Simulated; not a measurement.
# F6Rb2KCr, a composed functional +U: a self-consistent calculation at fixed positions

Program: an electronic-structure code (development build), plane waves with its own PAW datasets. The cell is a slab in vacuum. It was generated, and needn't be a real material.

## Input

Lengths are in Å, energies in eV and positions fractional. Keys for the starting density, mixing and convergence are left out.

```yaml
crystal:
  lattice:
    - [6.100472, 0.0, 0.0]
    - [-3.323993, -5.442041, 0.0]
    - [0.0, 0.0, 20.73466299]
  atoms:
    - { symbol: F, position: [0.283571, 0.202184, 0.41142478] }
    - { symbol: F, position: [0.432535, 0.026628, 0.52451987] }
    - { symbol: F, position: [0.009043, 0.597822, 0.53020367] }
    - { symbol: F, position: [0.846613, 0.724188, 0.41621362] }
    - { symbol: F, position: [0.022696, 0.05508, 0.52082316] }
    - { symbol: F, position: [0.281487, 0.738657, 0.41769684] }
    - { symbol: Rb, position: [0.521011, 0.572013, 0.53781209] }
    - { symbol: Rb, position: [0.784685, 0.203892, 0.40994156] }
    - { symbol: K, position: [0.835231, 0.247307, 0.59005845] }
    - { symbol: Cr, position: [0.129179, 0.872885, 0.47201955] }
kpoints:
  mp_grid: { grid: [4, 4, 1], shift: [0.5, 0.0, 0.0] }
magnetization:
  spin_polarized: true
scf:
  occupations: { method: fermi_dirac }
hamiltonian:
  pseudopotentials: { kind: paw }
  xc: { exchange: r2scan, correlation: pbe }
  hubbard:
    projectors: all-electron-ortho-atomic
    sites: [{ species: Cr, l: d, u: 5.69, j: 0.74 }]
efield:
  axis: 3
  dipole_correction: true
basis:
  ecutwfc: 500
```

## Result

- Free energy: -16347.1751 eV per cell, -1634.7175 eV per atom (its zero depends on the PAW datasets)
- Energy extrapolated to zero smearing: -16347.1637 eV per cell
- Valence electrons: 83
- k-points at the start of the run: 8
- Spin: collinear
- Total spin moment of the cell: about 3.0 μB

Electrons near each atom are the smooth valence density's integral over a sphere (radii in Å: F 0.96, Rb 1.40, K 1.40, Cr 1.40). The spheres may overlap, only waves up to 11 Å⁻¹ are summed, and the values aren't ionic charges. The spin moments are the program's own, from other spheres that don't overlap.

| Atom | Electrons | Spin moment, μB |
|---|---|---|
| F 1 | 6.69 | -0.02 |
| F 2 | 6.79 | 0.01 |
| F 3 | 6.80 | 0.01 |
| F 4 | 6.76 | 0.02 |
| F 5 | 6.79 | 0.01 |
| F 6 | 6.75 | 0.01 |
| Rb 7 | 7.45 | 0.00 |
| Rb 8 | 7.45 | 0.00 |
| K 9 | 7.91 | 0.00 |
| Cr 10 | 13.98 | 2.38 |

Eigenvalues of the Hubbard occupation matrices (spin up; spin down):

- Cr 10 3d: 0.20 0.23 0.97 0.97 0.98; 0.06 0.06 0.07 0.17 0.20

Long-wave Fourier components of the smooth valence density, as its integral over the cell times exp(-iG·r), in electrons:

| h k l | d, Å | Re | Im |
|---|---|---|---|
| 0 0 1 | 20.735 | -75.9 | -8.01 |
| 0 0 2 | 10.367 | 56.9 | 12.8 |
| 0 0 3 | 6.912 | -32.3 | -12.3 |
| 0 1 0 | 5.442 | 12.1 | 5.14 |
| 1 -1 0 | 5.434 | -6.47 | -14.7 |
| 0 1 1 | 5.264 | -7.51 | -9.33 |
| 0 1 -1 | 5.264 | -15.8 | -2.99 |
| 1 -1 1 | 5.257 | 0.46 | 12.6 |
| 1 -1 -1 | 5.257 | 10.2 | 16.7 |
| 1 0 0 | 5.206 | 14.7 | -6.83 |
| 0 0 4 | 5.184 | 9.26 | 6.72 |
| 1 0 1 | 5.049 | -18.5 | 6.45 |
| 1 0 -1 | 5.049 | -8.86 | 8.52 |
| 0 1 2 | 4.819 | 3.12 | 14.2 |

This state isn't known to be the ground state.
